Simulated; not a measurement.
# Be, r2SCAN: a self-consistent calculation at fixed positions

Program: an electronic-structure code (development build), plane waves with its own PAW datasets. The cell is a known structure type with other elements put in, then strained and with its atoms displaced. It was generated, and needn't be a real material.

## Input

Lengths are in Å, energies in eV and positions fractional. Keys for the starting density, mixing and convergence are left out.

```yaml
crystal:
  lattice:
    - [-1.611579, 1.697906, 1.711729]
    - [1.625812, -1.614755, 1.642812]
    - [1.685962, 1.689139, -1.628579]
  atoms:
    - { symbol: Be, position: [0.000513, 0.985785, 0.992155] }
kpoints:
  mp_grid: { grid: [7, 7, 7], shift: [0.0, 0.0, 0.0] }
magnetization:
  spin_polarized: false
scf:
  occupations: { method: fermi_dirac }
  lower_state_search: "off"
hamiltonian:
  pseudopotentials: { kind: paw }
  xc: r2scan
basis:
  ecutwfc: 500
```

## Result

- Free energy: -91.7471 eV per cell, -91.7471 eV per atom (its zero depends on the PAW datasets)
- Energy extrapolated to zero smearing: -91.7424 eV per cell
- Valence electrons: 2
- k-points at the start of the run: 172
- Spin: not polarised

Electrons near each atom are the smooth valence density's integral over a sphere (radii in Å: Be 1.31). The spheres may overlap, only waves up to 11 Å⁻¹ are summed, and the values aren't ionic charges.

| Atom | Electrons |
|---|---|
| Be 1 | 1.12 |

Long-wave Fourier components of the smooth valence density, as its integral over the cell times exp(-iG·r), in electrons:

| h k l | d, Å | Re | Im |
|---|---|---|---|
| 1 0 0 | 2.441 | 0.11 | 0.00 |
| 0 0 1 | 2.419 | 0.10 | 0.00 |
| 0 1 0 | 2.363 | 0.06 | 0.01 |
| 1 0 -1 | 2.347 | 0.06 | 0.00 |
| 0 1 -1 | 2.324 | 0.04 | 0.00 |
| 1 -1 0 | 2.315 | 0.03 | 0.00 |
| 1 -1 1 | 1.691 | -0.04 | 0.00 |
| 1 1 -1 | 1.676 | -0.04 | 0.00 |
| 1 -1 -1 | 1.655 | -0.04 | 0.01 |
| 1 0 1 | 1.420 | -0.02 | 0.00 |
| 1 1 0 | 1.404 | -0.03 | 0.00 |
| 0 1 1 | 1.394 | -0.03 | 0.00 |
| 2 0 -1 | 1.376 | -0.03 | 0.00 |
| 2 -1 0 | 1.374 | -0.03 | 0.00 |

This state isn't known to be the ground state.
